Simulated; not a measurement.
# Sr2B3Ir4, PBE: a self-consistent calculation at fixed positions

Program: an electronic-structure code (development build), plane waves with its own PAW datasets. The cell is a crystal's, with a point defect. It was generated, and needn't be a real material.

## Input

Lengths are in Å, energies in eV and positions fractional. Keys for the starting density, mixing and convergence are left out.

```yaml
crystal:
  lattice:
    - [-0.066304, 4.743651, 3.04611]
    - [0.084106, -4.751347, 3.058119]
    - [5.380011, -0.081905, -3.036279]
  atoms:
    - { symbol: Sr, position: [0.999532, 0.994887, 0.996677] }
    - { symbol: Sr, position: [0.756903, 0.260877, 0.5004] }
    - { symbol: B, position: [0.316677, 0.674203, 0.996328] }
    - { symbol: B, position: [0.43266, 0.57616, 0.494147] }
    - { symbol: B, position: [0.078008, 0.924857, 0.504966] }
    - { symbol: Ir, position: [0.36219, 0.363144, 0.726251] }
    - { symbol: Ir, position: [0.643934, 0.629674, 0.267673] }
    - { symbol: Ir, position: [0.389303, 0.875754, 0.766794] }
    - { symbol: Ir, position: [0.10409, 0.611261, 0.236724] }
kpoints:
  mp_grid: { grid: [4, 4, 4], shift: [0.0, 0.0, 0.0] }
magnetization:
  spin_polarized: false
scf:
  occupations: { method: fermi_dirac, width: 0.013 }
  lower_state_search: "off"
hamiltonian:
  pseudopotentials: { kind: paw }
  xc: pbe
basis:
  ecutwfc: 420
```

## Result

- Free energy: -55300.8475 eV per cell, -6144.5386 eV per atom (its zero depends on the PAW datasets)
- Energy extrapolated to zero smearing: -55300.8457 eV per cell
- Valence electrons: 97
- k-points at the start of the run: 36
- Spin: not polarised

Electrons near each atom are the smooth valence density's integral over a sphere (radii in Å: Sr 1.40, B 1.15, Ir 1.40). The spheres may overlap, only waves up to 11 Å⁻¹ are summed, and the values aren't ionic charges.

| Atom | Electrons |
|---|---|
| Sr 1 | 8.12 |
| Sr 2 | 8.13 |
| B 3 | 2.99 |
| B 4 | 3.07 |
| B 5 | 3.11 |
| Ir 6 | 16.17 |
| Ir 7 | 16.21 |
| Ir 8 | 16.16 |
| Ir 9 | 16.10 |

Long-wave Fourier components of the smooth valence density, as its integral over the cell times exp(-iG·r), in electrons:

| h k l | d, Å | Re | Im |
|---|---|---|---|
| 0 0 1 | 5.387 | -3.40 | 0.11 |
| 1 -1 0 | 4.746 | 1.24 | 0.63 |
| 0 1 0 | 4.679 | -13.4 | 15.0 |
| 1 0 -1 | 4.653 | -13.4 | 12.9 |
| 1 0 0 | 4.609 | -10.4 | -13.4 |
| 0 1 -1 | 4.599 | -10.1 | -11.3 |
| 1 -1 -1 | 3.618 | 5.29 | 1.37 |
| 1 -1 1 | 3.506 | 0.13 | 1.56 |
| 1 1 -1 | 3.052 | -1.18 | -1.03 |
| 0 1 1 | 2.975 | 20.1 | 21.2 |
| 1 0 -2 | 2.959 | 19.4 | 16.3 |
| 1 0 1 | 2.925 | 20.5 | -20.5 |
| 0 1 -2 | 2.914 | 20.9 | -17.8 |
| 1 -2 0 | 2.741 | -6.28 | 7.48 |

This state isn't known to be the ground state.
